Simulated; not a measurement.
# SnCa3OAu4Br4, PBE: a self-consistent calculation at fixed positions

Program: an electronic-structure code (development build), plane waves with its own PAW datasets. The cell is a stack of two films. It was generated, and needn't be a real material.

## Input

Lengths are in Å, energies in eV and positions fractional. Keys for the starting density, mixing and convergence are left out.

```yaml
crystal:
  lattice:
    - [6.829097, 0.02701, 0.044259]
    - [-3.338098, -6.083775, -0.095212]
    - [0.058938, 0.112319, 9.276318]
  atoms:
    - { symbol: Sn, position: [0.226559, 0.922824, 0.220294] }
    - { symbol: Ca, position: [0.676495, 0.40257, 0.233733] }
    - { symbol: Ca, position: [0.191786, 0.383506, 0.228135] }
    - { symbol: Ca, position: [0.693344, 0.900961, 0.222624] }
    - { symbol: O, position: [0.485593, 0.536233, 0.078628] }
    - { symbol: Au, position: [0.640323, 0.276148, 0.550887] }
    - { symbol: Au, position: [0.455681, 0.974025, 0.845834] }
    - { symbol: Au, position: [0.130212, 0.770958, 0.531409] }
    - { symbol: Au, position: [0.630238, 0.770685, 0.528314] }
    - { symbol: Br, position: [0.995701, 0.446581, 0.667098] }
    - { symbol: Br, position: [0.629305, 0.757355, 0.797192] }
    - { symbol: Br, position: [0.295067, 0.149541, 0.421455] }
    - { symbol: Br, position: [0.216808, 0.13482, 0.910626] }
kpoints:
  mp_grid: { grid: [3, 3, 2], shift: [0.0, 0.5, 0.5] }
magnetization:
  spin_polarized: false
scf:
  occupations: { method: fermi_dirac }
  lower_state_search: "off"
hamiltonian:
  pseudopotentials: { kind: paw }
  xc: pbe
basis:
  ecutwfc: 420
```

## Result

- Free energy: -75771.8293 eV per cell, -5828.6023 eV per atom (its zero depends on the PAW datasets)
- Energy extrapolated to zero smearing: -75771.7663 eV per cell
- Valence electrons: 154
- k-points at the start of the run: 9
- Spin: not polarised

Electrons near each atom are the smooth valence density's integral over a sphere (radii in Å: Sn 1.40, Ca 1.40, O 0.95, Au 1.40, Br 1.40). The spheres may overlap, only waves up to 11 Å⁻¹ are summed, and the values aren't ionic charges.

| Atom | Electrons |
|---|---|
| Sn 1 | 12.42 |
| Ca 2 | 8.45 |
| Ca 3 | 8.54 |
| Ca 4 | 8.42 |
| O 5 | 5.50 |
| Au 6 | 17.90 |
| Au 7 | 17.85 |
| Au 8 | 17.81 |
| Au 9 | 17.76 |
| Br 10 | 6.24 |
| Br 11 | 6.20 |
| Br 12 | 6.51 |
| Br 13 | 6.08 |

Long-wave Fourier components of the smooth valence density, as its integral over the cell times exp(-iG·r), in electrons:

| h k l | d, Å | Re | Im |
|---|---|---|---|
| 0 0 1 | 9.274 | -32.2 | -3.54 |
| 0 1 0 | 6.069 | 18.9 | 16.2 |
| 1 0 0 | 5.974 | -33.0 | -3.21 |
| 1 -1 0 | 5.929 | -14.9 | -17.7 |
| 0 1 -1 | 5.136 | 12.3 | -18.3 |
| 1 -1 1 | 5.049 | 7.45 | -5.94 |
| 1 0 -1 | 5.023 | 2.08 | -6.17 |
| 0 1 1 | 5.023 | 1.15 | -2.43 |
| 1 0 1 | 5.021 | -13.1 | -23.6 |
| 1 -1 -1 | 4.944 | 12.6 | 31.2 |
| 0 0 2 | 4.637 | 5.16 | -13.4 |
| 0 1 -2 | 3.728 | -8.70 | -12.8 |
| 1 -1 2 | 3.694 | 2.03 | -10.4 |
| 1 0 -2 | 3.664 | -15.7 | 14.7 |

This state isn't known to be the ground state.
